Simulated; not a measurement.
# Pd6S16P3, PBE: a self-consistent calculation at fixed positions

Program: an electronic-structure code (development build), plane waves with its own PAW datasets. The cell is a crystal's, with a point defect. It was generated, and needn't be a real material.

## Input

Lengths are in Å, energies in eV and positions fractional. Keys for the starting density, mixing and convergence are left out.

```yaml
crystal:
  lattice:
    - [6.520176, 0.253523, -7.210763]
    - [-3.121478, 6.082214, -0.076441]
    - [6.69134, 0.165405, 7.372399]
  atoms:
    - { symbol: Pd, position: [0.251992, 0.999477, 0.233633], spin: 1.0 }
    - { symbol: Pd, position: [0.73775, 0.983761, 0.7542], spin: 1.0 }
    - { symbol: Pd, position: [0.001372, 0.512216, 0.995651], spin: 1.0 }
    - { symbol: Pd, position: [0.487541, 0.504953, 0.498314], spin: 1.0 }
    - { symbol: Pd, position: [0.24113, 0.500013, 0.250846], spin: 1.0 }
    - { symbol: Pd, position: [0.750078, 0.502839, 0.752441], spin: 1.0 }
    - { symbol: S, position: [0.50546, 0.834451, 0.677292] }
    - { symbol: S, position: [0.002085, 0.842591, 0.179298] }
    - { symbol: S, position: [0.479303, 0.343388, 0.675647] }
    - { symbol: S, position: [0.008181, 0.326343, 0.155003] }
    - { symbol: S, position: [0.212021, 0.819838, 0.410041] }
    - { symbol: S, position: [0.732637, 0.85964, 0.920641] }
    - { symbol: S, position: [0.020042, 0.182672, 0.854334] }
    - { symbol: S, position: [0.513185, 0.189915, 0.317771] }
    - { symbol: S, position: [0.252782, 0.135522, 0.06142] }
    - { symbol: S, position: [0.760311, 0.179514, 0.572608] }
    - { symbol: S, position: [0.002398, 0.652171, 0.828807] }
    - { symbol: S, position: [0.494089, 0.654669, 0.32222] }
    - { symbol: P, position: [0.506051, 0.680594, 0.827396] }
    - { symbol: P, position: [0.476655, 0.331978, 0.192686] }
    - { symbol: P, position: [0.996512, 0.340382, 0.685754] }
    - { symbol: S, position: [0.377396, 0.643791, 0.959137] }
    - { symbol: S, position: [0.888035, 0.684951, 0.45063] }
    - { symbol: S, position: [0.123997, 0.291181, 0.541191] }
    - { symbol: S, position: [0.613487, 0.348856, 0.046835] }
kpoints:
  mp_grid: { grid: [2, 3, 2], shift: [0.5, 0.0, 0.5] }
magnetization:
  spin_polarized: true
scf:
  occupations: { method: gaussian, width: 0.2526 }
hamiltonian:
  pseudopotentials: { kind: paw }
  xc: pbe
total_charge: 1
basis:
  ecutwfc: 420
```

## Result

- Free energy: -58540.7702 eV per cell, -2341.6308 eV per atom (its zero depends on the PAW datasets)
- Energy extrapolated to zero smearing: -58540.5811 eV per cell
- Valence electrons: 218
- k-points at the start of the run: 6
- Spin: collinear

Electrons near each atom are the smooth valence density's integral over a sphere (radii in Å: Pd 1.40, S 1.32, P 1.39). The spheres may overlap, only waves up to 11 Å⁻¹ are summed, and the values aren't ionic charges. The spin moments are the program's own, from other spheres that don't overlap.

| Atom | Electrons | Spin moment, μB |
|---|---|---|
| Pd 1 | 17.52 | 0.00 |
| Pd 2 | 17.66 | 0.02 |
| Pd 3 | 17.59 | -0.01 |
| Pd 4 | 17.46 | 0.01 |
| Pd 5 | 17.41 | -0.04 |
| Pd 6 | 17.27 | 0.02 |
| S 7 | 5.63 | 0.00 |
| S 8 | 5.08 | 0.10 |
| S 9 | 5.27 | 0.00 |
| S 10 | 5.24 | -0.13 |
| S 11 | 5.04 | -0.01 |
| S 12 | 5.58 | 0.00 |
| S 13 | 5.25 | 0.00 |
| S 14 | 5.68 | 0.00 |
| S 15 | 5.36 | -0.01 |
| S 16 | 5.23 | 0.01 |
| S 17 | 5.57 | 0.01 |
| S 18 | 5.49 | 0.00 |
| P 19 | 5.41 | 0.00 |
| P 20 | 5.62 | 0.00 |
| P 21 | 5.02 | 0.00 |
| S 22 | 5.42 | 0.00 |
| S 23 | 4.69 | 1.40 |
| S 24 | 5.28 | 0.03 |
| S 25 | 5.22 | 0.01 |

Long-wave Fourier components of the smooth valence density, as its integral over the cell times exp(-iG·r), in electrons:

| h k l | d, Å | Re | Im |
|---|---|---|---|
| 0 0 1 | 9.312 | 6.49 | 3.31 |
| 1 0 0 | 9.168 | -3.88 | -3.71 |
| 1 0 -1 | 7.290 | 102 | -2.44 |
| 0 1 -1 | 6.220 | 5.18 | 3.70 |
| 0 1 0 | 6.178 | -37.9 | -0.78 |
| 1 -1 0 | 6.110 | 4.87 | 4.16 |
| 1 0 1 | 5.972 | -38.5 | 0.40 |
| 1 -1 1 | 5.676 | -40.3 | -4.49 |
| 1 1 -1 | 4.743 | -34.1 | 5.67 |
| 1 -1 -1 | 4.683 | -3.71 | -1.87 |
| 0 0 2 | 4.656 | -29.6 | -1.02 |
| 2 0 0 | 4.584 | -2.23 | -4.18 |
| 0 1 -2 | 4.538 | -2.29 | 2.57 |
| 1 0 -2 | 4.527 | 9.17 | -0.86 |

This state isn't known to be the ground state.
